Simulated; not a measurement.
# Ge4Fe4Dy2, PBE: a self-consistent calculation at fixed positions

Program: an electronic-structure code (development build), plane waves with its own PAW datasets. The cell is disordered. It was generated, and needn't be a real material.

## Input

Lengths are in Å, energies in eV and positions fractional. Keys for the starting density, mixing and convergence are left out.

```yaml
crystal:
  lattice:
    - [5.453921, 0.089164, -0.624209]
    - [0.100245, 6.024192, -0.447632]
    - [-0.407032, -0.355527, 5.225762]
  atoms:
    - { symbol: Ge, position: [0.145881, 0.995187, 0.767986] }
    - { symbol: Ge, position: [0.299983, 0.430552, 0.47257] }
    - { symbol: Ge, position: [0.499853, 0.7753, 0.583519] }
    - { symbol: Ge, position: [0.028626, 0.217589, 0.126699] }
    - { symbol: Fe, position: [0.38089, 0.975777, 0.214373] }
    - { symbol: Fe, position: [0.634802, 0.581639, 0.202463] }
    - { symbol: Fe, position: [0.748705, 0.899116, 0.004699] }
    - { symbol: Fe, position: [0.491001, 0.234462, 0.920275] }
    - { symbol: Dy, position: [0.136211, 0.587654, 0.929943] }
    - { symbol: Dy, position: [0.769005, 0.243631, 0.524898] }
kpoints:
  mp_grid: { grid: [4, 3, 4], shift: [0.5, 0.5, 0.0] }
magnetization:
  spin_polarized: false
scf:
  occupations: { method: fermi_dirac }
  lower_state_search: "off"
hamiltonian:
  pseudopotentials: { kind: paw }
  xc: pbe
basis:
  ecutwfc: 420
```

## Result

- Free energy: -56301.7681 eV per cell, -5630.1768 eV per atom (its zero depends on the PAW datasets)
- Energy extrapolated to zero smearing: -56300.9236 eV per cell
- Valence electrons: 160
- k-points at the start of the run: 24
- Spin: not polarised

Electrons near each atom are the smooth valence density's integral over a sphere (radii in Å: Ge 1.40, Fe 1.40, Dy 1.40). The spheres may overlap, only waves up to 11 Å⁻¹ are summed, and the values aren't ionic charges.

| Atom | Electrons |
|---|---|
| Ge 1 | 13.33 |
| Ge 2 | 13.23 |
| Ge 3 | 13.24 |
| Ge 4 | 13.44 |
| Fe 5 | 15.87 |
| Fe 6 | 15.63 |
| Fe 7 | 15.76 |
| Fe 8 | 15.77 |
| Dy 9 | 18.19 |
| Dy 10 | 18.14 |

Long-wave Fourier components of the smooth valence density, as its integral over the cell times exp(-iG·r), in electrons:

| h k l | d, Å | Re | Im |
|---|---|---|---|
| 0 1 0 | 5.979 | 6.44 | -9.59 |
| 1 0 0 | 5.388 | -17.8 | -5.06 |
| 0 0 1 | 5.108 | 19.9 | -3.89 |
| 0 1 -1 | 4.177 | 11.2 | 3.10 |
| 1 0 -1 | 4.112 | 2.78 | -13.7 |
| 1 1 0 | 4.032 | 1.52 | -5.60 |
| 1 -1 0 | 3.975 | -3.98 | 13.2 |
| 0 1 1 | 3.645 | 9.17 | 12.8 |
| 1 1 -1 | 3.598 | 2.54 | 7.72 |
| 1 0 1 | 3.402 | 20.1 | 6.12 |
| 1 -1 -1 | 3.211 | 2.28 | -4.28 |
| 1 -1 1 | 3.068 | 11.5 | -19.3 |
| 0 2 0 | 2.990 | -0.11 | -2.73 |
| 1 1 1 | 2.858 | -41.8 | 26.8 |

This state isn't known to be the ground state.
